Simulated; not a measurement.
# C8Th8, r2SCAN: a self-consistent calculation at fixed positions

Program: an electronic-structure code (development build), plane waves with its own PAW datasets. The cell is a known structure type with other elements put in, at an estimated volume. It was generated, and needn't be a real material.

## Input

Lengths are in Å, energies in eV and positions fractional. Keys for the starting density, mixing and convergence are left out.

```yaml
crystal:
  lattice:
    - [0.0, 7.343428, 0.0]
    - [7.343428, 0.0, 0.0]
    - [3.671714, 3.671714, -6.901276]
  atoms:
    - { symbol: C, position: [0.3129, 0.3129, 0.5] }
    - { symbol: C, position: [0.0629, 0.4371, 0.0] }
    - { symbol: C, position: [0.1871, 0.1871, 0.5] }
    - { symbol: C, position: [0.9371, 0.5629, 0.0] }
    - { symbol: C, position: [0.4371, 0.9371, 0.0] }
    - { symbol: C, position: [0.6871, 0.8129, 0.5] }
    - { symbol: C, position: [0.5629, 0.0629, 0.0] }
    - { symbol: C, position: [0.8129, 0.6871, 0.5] }
    - { symbol: Th, position: [0.935, 0.375, 0.75] }
    - { symbol: Th, position: [0.125, 0.565, 0.25] }
    - { symbol: Th, position: [0.315, 0.875, 0.75] }
    - { symbol: Th, position: [0.625, 0.185, 0.25] }
    - { symbol: Th, position: [0.815, 0.875, 0.75] }
    - { symbol: Th, position: [0.625, 0.685, 0.25] }
    - { symbol: Th, position: [0.435, 0.375, 0.75] }
    - { symbol: Th, position: [0.125, 0.065, 0.25] }
kpoints:
  mp_grid: { grid: [3, 3, 3], shift: [0.0, 0.0, 0.0] }
magnetization:
  spin_polarized: false
scf:
  occupations: { method: fermi_dirac }
  lower_state_search: "off"
hamiltonian:
  pseudopotentials: { kind: paw }
  xc: r2scan
basis:
  ecutwfc: 500
```

## Result

- Free energy: -107966.2934 eV per cell, -6747.8933 eV per atom (its zero depends on the PAW datasets)
- Energy extrapolated to zero smearing: -107966.0580 eV per cell
- Valence electrons: 128
- k-points at the start of the run: 6
- Spin: not polarised

Electrons near each atom are the smooth valence density's integral over a sphere (radii in Å: C 1.06, Th 1.40). The spheres may overlap, only waves up to 11 Å⁻¹ are summed, and the values aren't ionic charges.

| Atom | Electrons |
|---|---|
| C 1 | 4.15 |
| C 2 | 4.15 |
| C 3 | 4.15 |
| C 4 | 4.15 |
| C 5 | 4.15 |
| C 6 | 4.15 |
| C 7 | 4.15 |
| C 8 | 4.15 |
| Th 9 | 8.48 |
| Th 10 | 8.48 |
| Th 11 | 8.48 |
| Th 12 | 8.48 |
| Th 13 | 8.48 |
| Th 14 | 8.48 |
| Th 15 | 8.48 |
| Th 16 | 8.48 |

Long-wave Fourier components of the smooth valence density, as the integral over the cell of the density times exp(-iG·r), in electrons:

| h k l | d, Å | Re | Im |
|---|---|---|---|
| 1 1 0 | 4.149 | -20.6 | 0.00 |
| 1 1 2 | 4.149 | -20.6 | 0.00 |
| 1 -1 1 | 4.149 | -20.6 | 0.00 |
| 1 -1 -1 | 4.149 | -20.6 | 0.00 |
| 0 2 1 | 3.672 | -21.1 | 0.00 |
| 2 0 1 | 3.672 | -21.1 | 0.00 |
| 0 0 2 | 3.451 | -16.9 | 0.00 |
| 0 2 0 | 3.241 | 0.00 | 4.74 |
| 0 2 2 | 3.241 | 0.00 | -4.74 |
| 2 0 0 | 3.241 | 0.00 | -4.74 |
| 2 0 2 | 3.241 | 0.00 | 4.74 |
| 1 2 1 | 3.195 | -5.21 | -5.21 |
| 1 2 2 | 3.195 | -5.21 | 5.21 |
| 1 -2 0 | 3.195 | 5.21 | -5.21 |

This state isn't known to be the ground state.
